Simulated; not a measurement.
# K2Sb2Mn2, r2SCAN: a self-consistent calculation at fixed positions

Program: an electronic-structure code (development build), plane waves with its own PAW datasets. The cell is strained, with displaced atoms. It was generated, and needn't be a real material.

## Input

Lengths are in Å, energies in eV and positions fractional. Keys for the starting density, mixing and convergence are left out.

```yaml
crystal:
  lattice:
    - [4.440662, -0.095518, -0.067991]
    - [-0.095518, 4.750083, 0.003421]
    - [-0.119282, 0.006001, 7.805651]
  atoms:
    - { symbol: K, position: [0.001141, 0.498464, 0.662991] }
    - { symbol: K, position: [0.463858, 0.008602, 0.341584] }
    - { symbol: Sb, position: [0.000799, 0.475335, 0.18998] }
    - { symbol: Sb, position: [0.482772, 0.996926, 0.792283] }
    - { symbol: Mn, position: [0.024939, 0.024471, 0.020239] }
    - { symbol: Mn, position: [0.482016, 0.48651, 0.009974] }
kpoints:
  mp_grid: { grid: [4, 4, 3], shift: [0.0, 0.0, 0.5] }
magnetization:
  spin_polarized: false
scf:
  occupations: { method: fermi_dirac, width: 0.0535 }
  lower_state_search: "off"
hamiltonian:
  pseudopotentials: { kind: paw }
  xc: r2scan
basis:
  ecutwfc: 500
```

## Result

- Free energy: -23888.3408 eV per cell, -3981.3901 eV per atom (its zero depends on the PAW datasets)
- Energy extrapolated to zero smearing: -23888.2894 eV per cell
- Valence electrons: 78
- k-points at the start of the run: 26
- Spin: not polarised

Electrons near each atom are the smooth valence density's integral over a sphere (radii in Å: K 1.40, Sb 1.40, Mn 1.40). The spheres may overlap, only waves up to 11 Å⁻¹ are summed, and the values aren't ionic charges.

| Atom | Electrons |
|---|---|
| K 1 | 7.88 |
| K 2 | 7.89 |
| Sb 3 | 13.30 |
| Sb 4 | 13.14 |
| Mn 5 | 14.20 |
| Mn 6 | 14.20 |

Long-wave Fourier components of the smooth valence density, as its integral over the cell times exp(-iG·r), in electrons:

| h k l | d, Å | Re | Im |
|---|---|---|---|
| 0 0 1 | 7.803 | 28.3 | -2.04 |
| 0 1 0 | 4.747 | 0.03 | -5.12 |
| 1 0 0 | 4.436 | 0.16 | -6.23 |
| 0 1 1 | 4.056 | -3.77 | 6.13 |
| 0 1 -1 | 4.054 | 0.88 | -12.6 |
| 1 0 -1 | 3.908 | 1.46 | 8.08 |
| 0 0 2 | 3.901 | 0.69 | -6.24 |
| 1 0 1 | 3.807 | 0.70 | -13.4 |
| 1 -1 0 | 3.311 | -7.87 | -0.45 |
| 1 1 0 | 3.176 | -8.27 | -4.71 |
| 1 -1 -1 | 3.073 | 19.9 | 3.96 |
| 1 -1 1 | 3.023 | 21.5 | -1.28 |
| 0 1 2 | 3.015 | -2.66 | 16.9 |
| 0 1 -2 | 3.013 | 0.06 | -19.8 |

This state isn't known to be the ground state.
